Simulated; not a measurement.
# Yb2Se2, r2SCAN: a self-consistent calculation at fixed positions

Program: an electronic-structure code (development build), plane waves with its own PAW datasets. The cell is a known structure type with other elements put in, at an estimated volume. It was generated, and needn't be a real material.

## Input

Lengths are in Å, energies in eV and positions fractional. Keys for the starting density, mixing and convergence are left out.

```yaml
crystal:
  lattice:
    - [2.827659, 5.655318, 2.827659]
    - [2.827659, 0.0, 2.827659]
    - [-2.827659, 0.0, 2.827659]
  atoms:
    - { symbol: Yb, position: [0.0, 0.0, 0.0] }
    - { symbol: Yb, position: [0.5, 0.0, 0.5] }
    - { symbol: Se, position: [0.0, 0.5, 0.5] }
    - { symbol: Se, position: [0.5, 0.5, 0.0] }
kpoints:
  mp_grid: { grid: [3, 6, 5], shift: [0.5, 0.0, 0.5] }
magnetization:
  spin_polarized: true
  magnetic_field: -394.01
scf:
  occupations: { method: fermi_dirac, width: 0.0587 }
hamiltonian:
  pseudopotentials: { kind: paw }
  xc: r2scan
basis:
  ecutwfc: 500
```

## Result

- Free energy: -38576.8623 eV per cell, -9644.2156 eV per atom (its zero depends on the PAW datasets)
- Energy extrapolated to zero smearing: -38576.8473 eV per cell
- Valence electrons: 80
- k-points at the start of the run: 46 (the crystal's symmetry wasn't imposed)
- Spin: collinear
- Total spin moment of the cell: about -0.1 μB

Electrons near each atom are the smooth valence density's integral over a sphere (radii in Å: Yb 1.40, Se 1.40). The spheres may overlap, only waves up to 11 Å⁻¹ are summed, and the values aren't ionic charges. The spin moments are the program's own, from other spheres that don't overlap.

| Atom | Electrons | Spin moment, μB |
|---|---|---|
| Yb 1 | 22.15 | -0.03 |
| Yb 2 | 22.15 | -0.03 |
| Se 3 | 15.27 | 0.00 |
| Se 4 | 15.27 | 0.00 |

Long-wave Fourier components of the smooth valence density, as its integral over the cell times exp(-iG·r), in electrons:

| h k l | d, Å | Re | Im |
|---|---|---|---|
| 2 1 0 | 3.265 | 11.5 | 0.00 |
| 0 1 0 | 3.265 | 11.5 | 0.00 |
| 1 0 1 | 3.265 | 11.5 | 0.00 |
| 1 0 -1 | 3.265 | 11.5 | 0.00 |
| 1 1 1 | 2.828 | 52.9 | 0.00 |
| 1 1 -1 | 2.828 | 52.9 | 0.00 |
| 2 0 0 | 2.828 | 52.9 | 0.00 |
| 3 1 -1 | 2.000 | 39.4 | 0.00 |
| 3 1 1 | 2.000 | 39.4 | 0.00 |
| 0 0 2 | 2.000 | 39.4 | 0.00 |
| 1 -1 1 | 2.000 | 39.4 | 0.00 |
| 1 -1 -1 | 2.000 | 39.4 | 0.00 |
| 2 2 0 | 2.000 | 39.4 | 0.00 |
| 3 2 1 | 1.705 | 6.69 | 0.00 |

This state isn't known to be the ground state.
